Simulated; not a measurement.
# Ga2Bi6, PBE: a self-consistent calculation at fixed positions

Program: an electronic-structure code (development build), plane waves with its own PAW datasets. The cell is a known structure type with other elements put in, then strained and with its atoms displaced. It was generated, and needn't be a real material.

## Input

Lengths are in Å, energies in eV and positions fractional. Keys for the starting density, mixing and convergence are left out.

```yaml
crystal:
  lattice:
    - [5.637513, -0.001768, 0.007422]
    - [-2.820288, 4.86988, -0.007985]
    - [0.013121, -0.008725, 9.965943]
  atoms:
    - { symbol: Ga, position: [0.345483, 0.668076, 0.248798] }
    - { symbol: Ga, position: [0.635736, 0.314573, 0.740481] }
    - { symbol: Bi, position: [0.987099, 0.985458, 0.246011] }
    - { symbol: Bi, position: [0.005919, 0.995782, 0.750701] }
    - { symbol: Bi, position: [0.318718, 0.663886, 0.586619] }
    - { symbol: Bi, position: [0.667208, 0.333054, 0.081204] }
    - { symbol: Bi, position: [0.328366, 0.651813, 0.910473] }
    - { symbol: Bi, position: [0.676828, 0.337013, 0.417821] }
kpoints:
  mp_grid: { grid: [4, 4, 2], shift: [0.5, 0.0, 0.5] }
magnetization:
  spin_polarized: false
scf:
  occupations: { method: fermi_dirac }
  lower_state_search: "off"
hamiltonian:
  pseudopotentials: { kind: paw }
  xc: pbe
basis:
  ecutwfc: 420
```

## Result

- Free energy: -81943.6913 eV per cell, -10242.9614 eV per atom (its zero depends on the PAW datasets)
- Energy extrapolated to zero smearing: -81943.6172 eV per cell
- Valence electrons: 116
- k-points at the start of the run: 16
- Spin: not polarised

Electrons near each atom are the smooth valence density's integral over a sphere (radii in Å: Ga 1.40, Bi 1.40). The spheres may overlap, only waves up to 11 Å⁻¹ are summed, and the values aren't ionic charges.

| Atom | Electrons |
|---|---|
| Ga 1 | 11.63 |
| Ga 2 | 11.65 |
| Bi 3 | 12.70 |
| Bi 4 | 12.70 |
| Bi 5 | 12.68 |
| Bi 6 | 12.67 |
| Bi 7 | 12.68 |
| Bi 8 | 12.68 |

Long-wave Fourier components of the smooth valence density, as its integral over the cell times exp(-iG·r), in electrons:

| h k l | d, Å | Re | Im |
|---|---|---|---|
| 0 0 1 | 9.966 | -0.33 | 0.95 |
| 0 0 2 | 4.983 | -22.9 | -1.70 |
| 1 -1 0 | 4.880 | -10.1 | -0.74 |
| 1 0 0 | 4.878 | -11.5 | -0.58 |
| 0 1 0 | 4.869 | -11.0 | 0.26 |
| 1 -1 1 | 4.388 | 2.97 | 0.85 |
| 1 0 1 | 4.383 | 3.59 | -1.45 |
| 1 0 -1 | 4.379 | -4.12 | 0.60 |
| 0 1 -1 | 4.378 | -1.08 | -0.21 |
| 1 -1 -1 | 4.378 | 0.92 | 1.10 |
| 0 1 1 | 4.372 | 1.45 | 0.36 |
| 1 -1 2 | 3.492 | -20.3 | 0.42 |
| 1 0 2 | 3.488 | -13.8 | 1.73 |
| 0 1 -2 | 3.486 | -17.9 | -1.31 |

This state isn't known to be the ground state.
